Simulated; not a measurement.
# N4Th4, a composed functional: a self-consistent calculation at fixed positions

Program: an electronic-structure code (development build), plane waves with its own PAW datasets. The cell is strained, with displaced atoms. It was generated, and needn't be a real material.

## Input

Lengths are in Å, energies in eV and positions fractional. Keys for the starting density, mixing and convergence are left out.

```yaml
crystal:
  lattice:
    - [-2.399141, 2.68705, 5.209769]
    - [2.518175, -2.568407, 5.209964]
    - [2.569392, 2.738463, 0.059419]
  atoms:
    - { symbol: "N", position: [0.029542, 0.987147, 0.968541] }
    - { symbol: "N", position: [0.979724, 0.511348, 0.506006] }
    - { symbol: "N", position: [0.490643, 0.950489, 0.5444] }
    - { symbol: "N", position: [0.540381, 0.515876, 0.948841] }
    - { symbol: Th, position: [0.288748, 0.260102, 0.02171] }
    - { symbol: Th, position: [0.24636, 0.796665, 0.422189] }
    - { symbol: Th, position: [0.754692, 0.236106, 0.399609] }
    - { symbol: Th, position: [0.753439, 0.752222, 0.004075] }
kpoints:
  mp_grid: { grid: [3, 3, 5], shift: [0.5, 0.5, 0.5] }
magnetization:
  spin_polarized: false
scf:
  occupations: { method: cold, width: 0.0289 }
  lower_state_search: "off"
hamiltonian:
  pseudopotentials: { kind: paw }
  xc: { exchange: rpbe, correlation: lyp }
total_charge: 2
basis:
  ecutwfc: 420
```

## Result

- Free energy: -54518.2362 eV per cell, -6814.7795 eV per atom (its zero depends on the PAW datasets)
- Energy extrapolated to zero smearing: -54518.2366 eV per cell
- Valence electrons: 66
- k-points at the start of the run: 23
- Spin: not polarised

Electrons near each atom are the smooth valence density's integral over a sphere (radii in Å: N 1.02, Th 1.40). The spheres may overlap, only waves up to 11 Å⁻¹ are summed, and the values aren't ionic charges.

| Atom | Electrons |
|---|---|
| N 1 | 4.90 |
| N 2 | 4.73 |
| N 3 | 4.94 |
| N 4 | 4.81 |
| Th 5 | 8.46 |
| Th 6 | 8.71 |
| Th 7 | 8.51 |
| Th 8 | 8.59 |

Long-wave Fourier components of the smooth valence density, as its integral over the cell times exp(-iG·r), in electrons:

| h k l | d, Å | Re | Im |
|---|---|---|---|
| 0 1 0 | 5.917 | 2.62 | 2.34 |
| 1 0 0 | 5.908 | -1.42 | 0.92 |
| 1 1 0 | 5.208 | 0.09 | -2.96 |
| 0 0 1 | 3.746 | 1.53 | -3.48 |
| 1 -1 0 | 3.591 | 0.22 | -3.52 |
| 1 0 1 | 3.271 | -1.24 | -0.68 |
| 0 1 -1 | 3.217 | 0.39 | -0.45 |
| 1 2 0 | 3.128 | 5.44 | -1.72 |
| 2 1 0 | 3.124 | 1.00 | 1.24 |
| 0 1 1 | 3.115 | -2.60 | -1.21 |
| 1 1 1 | 3.088 | -0.45 | -0.86 |
| 1 0 -1 | 3.066 | -0.93 | 1.85 |
| 1 1 -1 | 2.996 | -1.25 | 4.74 |
| 0 2 0 | 2.958 | -1.16 | 3.43 |

This state isn't known to be the ground state.
